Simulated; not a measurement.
# Si2DyFe2, PBE: a self-consistent calculation at fixed positions

Program: an electronic-structure code (development build), plane waves with its own PAW datasets. The cell is a known structure type with other elements put in, then strained and with its atoms displaced. It was generated, and needn't be a real material.

## Input

Lengths are in Å, energies in eV and positions fractional. Keys for the starting density, mixing and convergence are left out.

```yaml
crystal:
  lattice:
    - [4.236734, 0.022586, -0.019963]
    - [-2.098807, 3.533083, 0.024142]
    - [-0.031335, 0.025666, 6.436793]
  atoms:
    - { symbol: Si, position: [0.313236, 0.642599, 0.241957] }
    - { symbol: Si, position: [0.686899, 0.355438, 0.72549] }
    - { symbol: Dy, position: [0.025025, 0.943743, 3.3e-05] }
    - { symbol: Fe, position: [0.327816, 0.673397, 0.629775] }
    - { symbol: Fe, position: [0.691654, 0.325418, 0.331005] }
kpoints:
  mp_grid: { grid: [5, 5, 3], shift: [0.0, 0.5, 0.0] }
magnetization:
  spin_polarized: false
scf:
  occupations: { method: fermi_dirac }
  lower_state_search: "off"
hamiltonian:
  pseudopotentials: { kind: paw }
  xc: pbe
basis:
  ecutwfc: 420
```

## Result

- Free energy: -20833.8162 eV per cell, -4166.7632 eV per atom (its zero depends on the PAW datasets)
- Energy extrapolated to zero smearing: -20833.3253 eV per cell
- Valence electrons: 60
- k-points at the start of the run: 38
- Spin: not polarised

Electrons near each atom are the smooth valence density's integral over a sphere (radii in Å: Si 1.40, Dy 1.40, Fe 1.40). The spheres may overlap, only waves up to 11 Å⁻¹ are summed, and the values aren't ionic charges.

| Atom | Electrons |
|---|---|
| Si 1 | 3.48 |
| Si 2 | 3.36 |
| Dy 3 | 17.95 |
| Fe 4 | 15.48 |
| Fe 5 | 15.53 |

Long-wave Fourier components of the smooth valence density, as its integral over the cell times exp(-iG·r), in electrons:

| h k l | d, Å | Re | Im |
|---|---|---|---|
| 0 0 1 | 6.436 | 0.08 | -2.19 |
| 1 0 0 | 3.654 | 2.43 | -1.62 |
| 1 -1 0 | 3.619 | -4.72 | -5.99 |
| 0 1 0 | 3.544 | -0.23 | 4.86 |
| 0 0 2 | 3.218 | 3.75 | -2.31 |
| 1 0 -1 | 3.183 | 3.92 | -0.17 |
| 1 0 1 | 3.172 | 33.7 | -0.87 |
| 1 -1 -1 | 3.171 | 32.4 | -10.6 |
| 1 -1 1 | 3.138 | 7.13 | -6.53 |
| 0 1 1 | 3.115 | 3.68 | 3.39 |
| 0 1 -1 | 3.094 | 33.1 | 1.92 |
| 1 0 -2 | 2.420 | 29.4 | -7.62 |
| 1 -1 -2 | 2.420 | -0.70 | -1.90 |
| 1 0 2 | 2.410 | -3.46 | -4.25 |

This state isn't known to be the ground state.
